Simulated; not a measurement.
# Sm3In3Au3, PBE: a self-consistent calculation at fixed positions

Program: an electronic-structure code (development build), plane waves with its own PAW datasets. The cell is a known structure type with other elements put in, then strained and with its atoms displaced. It was generated, and needn't be a real material.

## Input

Lengths are in Å, energies in eV and positions fractional. Keys for the starting density, mixing and convergence are left out.

```yaml
crystal:
  lattice:
    - [3.909225, 6.860262, -0.016102]
    - [-3.85862, 6.831045, 0.140058]
    - [-0.079279, 0.036333, 4.012377]
  atoms:
    - { symbol: Sm, position: [0.559788, 0.438405, 0.437233], spin: 5.0 }
    - { symbol: Sm, position: [0.428818, 0.011061, 0.533122], spin: -5.0 }
    - { symbol: Sm, position: [0.989872, 0.599192, 0.505574], spin: 5.0 }
    - { symbol: In, position: [0.244244, 0.728783, 0.905931], spin: 0.0 }
    - { symbol: In, position: [0.755624, 0.966966, 0.003762], spin: 0.0 }
    - { symbol: In, position: [0.975247, 0.244824, 0.016222], spin: 0.0 }
    - { symbol: Au, position: [0.991113, 0.994112, 0.48758], spin: 0.0 }
    - { symbol: Au, position: [0.302987, 0.356665, 0.986505], spin: 0.0 }
    - { symbol: Au, position: [0.695439, 0.659949, 0.983494], spin: 0.0 }
kpoints:
  mp_grid: { grid: [3, 3, 5], shift: [0.5, 0.0, 0.0] }
magnetization:
  spin_polarized: true
scf:
  occupations: { method: fermi_dirac, width: 0.0172 }
hamiltonian:
  pseudopotentials: { kind: paw }
  xc: pbe
basis:
  ecutwfc: 420
```

## Result

- Free energy: -80979.6476 eV per cell, -8997.7386 eV per atom (its zero depends on the PAW datasets)
- Energy extrapolated to zero smearing: -80979.6313 eV per cell
- Valence electrons: 144
- k-points at the start of the run: 23
- Spin: collinear
- Total spin moment of the cell: about 5.7 μB

Electrons near each atom are the smooth valence density's integral over a sphere (radii in Å: Sm 1.40, In 1.40, Au 1.40). The spheres may overlap, only waves up to 11 Å⁻¹ are summed, and the values aren't ionic charges. The spin moments are the program's own, from other spheres that don't overlap.

| Atom | Electrons | Spin moment, μB |
|---|---|---|
| Sm 1 | 13.77 | 5.60 |
| Sm 2 | 13.76 | -5.60 |
| Sm 3 | 13.86 | 5.52 |
| In 4 | 11.65 | 0.00 |
| In 5 | 11.63 | 0.00 |
| In 6 | 11.53 | -0.01 |
| Au 7 | 18.02 | 0.00 |
| Au 8 | 17.96 | -0.01 |
| Au 9 | 17.99 | -0.01 |

Long-wave Fourier components of the smooth valence density, as its integral over the cell times exp(-iG·r), in electrons:

| h k l | d, Å | Re | Im |
|---|---|---|---|
| 1 1 0 | 6.845 | -1.97 | 6.93 |
| 1 0 0 | 6.776 | 6.39 | 2.64 |
| 0 1 0 | 6.730 | -2.88 | 5.84 |
| 0 0 1 | 4.010 | 8.85 | 4.08 |
| 2 1 0 | 3.948 | 24.9 | -1.09 |
| 1 2 0 | 3.920 | 10.9 | -3.10 |
| 1 -1 0 | 3.881 | 23.2 | 1.16 |
| 0 1 1 | 3.513 | -21.2 | 0.90 |
| 1 0 -1 | 3.490 | -12.8 | 2.66 |
| 1 1 1 | 3.488 | -13.5 | -5.00 |
| 1 1 -1 | 3.432 | -12.1 | 2.89 |
| 2 2 0 | 3.422 | 17.5 | -1.87 |
| 1 0 1 | 3.412 | 1.56 | 1.61 |
| 2 0 0 | 3.388 | 6.77 | 5.97 |

This state isn't known to be the ground state. An open f shell has many self-consistent states, and a run often ends in a higher one.
